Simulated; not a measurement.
# Rh2SnCuCa2H2I2, PBE: a self-consistent calculation at fixed positions

Program: an electronic-structure code (development build), plane waves with its own PAW datasets. The cell is a stack of two films. It was generated, and needn't be a real material.

## Input

Lengths are in Å, energies in eV and positions fractional. Keys for the starting density, mixing and convergence are left out.

```yaml
crystal:
  lattice:
    - [9.525925, 0.125744, 0.054107]
    - [-0.440141, 4.200281, 0.046944]
    - [0.036812, 0.076046, 6.405179]
  atoms:
    - { symbol: Rh, position: [0.75563, 0.390398, 0.226583] }
    - { symbol: Rh, position: [0.451986, 0.222748, 0.055891] }
    - { symbol: Sn, position: [0.264268, 0.680747, 0.03885] }
    - { symbol: Cu, position: [0.574489, 0.753469, 0.13538] }
    - { symbol: Ca, position: [0.484461, 0.516811, 0.472599] }
    - { symbol: Ca, position: [0.138902, 0.021708, 0.799715] }
    - { symbol: H, position: [0.309464, 0.492725, 0.794411] }
    - { symbol: H, position: [0.320984, 0.010612, 0.492356] }
    - { symbol: I, position: [0.977446, 0.444275, 0.467631] }
    - { symbol: I, position: [0.6442, 0.987104, 0.8016] }
kpoints:
  mp_grid: { grid: [2, 4, 3], shift: [0.0, 0.0, 0.5] }
magnetization:
  spin_polarized: false
scf:
  occupations: { method: fermi_dirac }
  lower_state_search: "off"
hamiltonian:
  pseudopotentials: { kind: paw }
  xc: pbe
basis:
  ecutwfc: 420
```

## Result

- Free energy: -44144.5054 eV per cell, -4414.4505 eV per atom (its zero depends on the PAW datasets)
- Energy extrapolated to zero smearing: -44144.3653 eV per cell
- Valence electrons: 123
- k-points at the start of the run: 14
- Spin: not polarised

Electrons near each atom are the smooth valence density's integral over a sphere (radii in Å: Rh 1.40, Sn 1.40, Cu 1.40, Ca 1.40, H 0.66, I 1.40). The spheres may overlap, only waves up to 11 Å⁻¹ are summed, and the values aren't ionic charges.

| Atom | Electrons |
|---|---|
| Rh 1 | 15.96 |
| Rh 2 | 16.22 |
| Sn 3 | 12.44 |
| Cu 4 | 18.89 |
| Ca 5 | 8.45 |
| Ca 6 | 8.53 |
| H 7 | 0.64 |
| H 8 | 0.58 |
| I 9 | 15.11 |
| I 10 | 15.14 |

Long-wave Fourier components of the smooth valence density, as its integral over the cell times exp(-iG·r), in electrons:

| h k l | d, Å | Re | Im |
|---|---|---|---|
| 1 0 0 | 9.486 | -30.6 | 11.7 |
| 0 0 1 | 6.404 | 23.7 | -18.3 |
| 1 0 1 | 5.341 | -18.9 | 4.11 |
| 1 0 -1 | 5.274 | -43.2 | -17.7 |
| 2 0 0 | 4.743 | 11.2 | -16.6 |
| 0 1 0 | 4.205 | -11.3 | 0.54 |
| 1 -1 0 | 3.981 | -15.8 | 6.43 |
| 2 0 1 | 3.837 | -2.18 | -14.6 |
| 2 0 -1 | 3.787 | -25.4 | -6.86 |
| 1 1 0 | 3.720 | -5.27 | -12.0 |
| 0 1 1 | 3.553 | 19.5 | 38.0 |
| 0 1 -1 | 3.478 | 16.6 | -18.7 |
| 1 -1 -1 | 3.406 | 7.87 | -3.57 |
| 1 -1 1 | 3.356 | -4.51 | 4.19 |

This state isn't known to be the ground state.
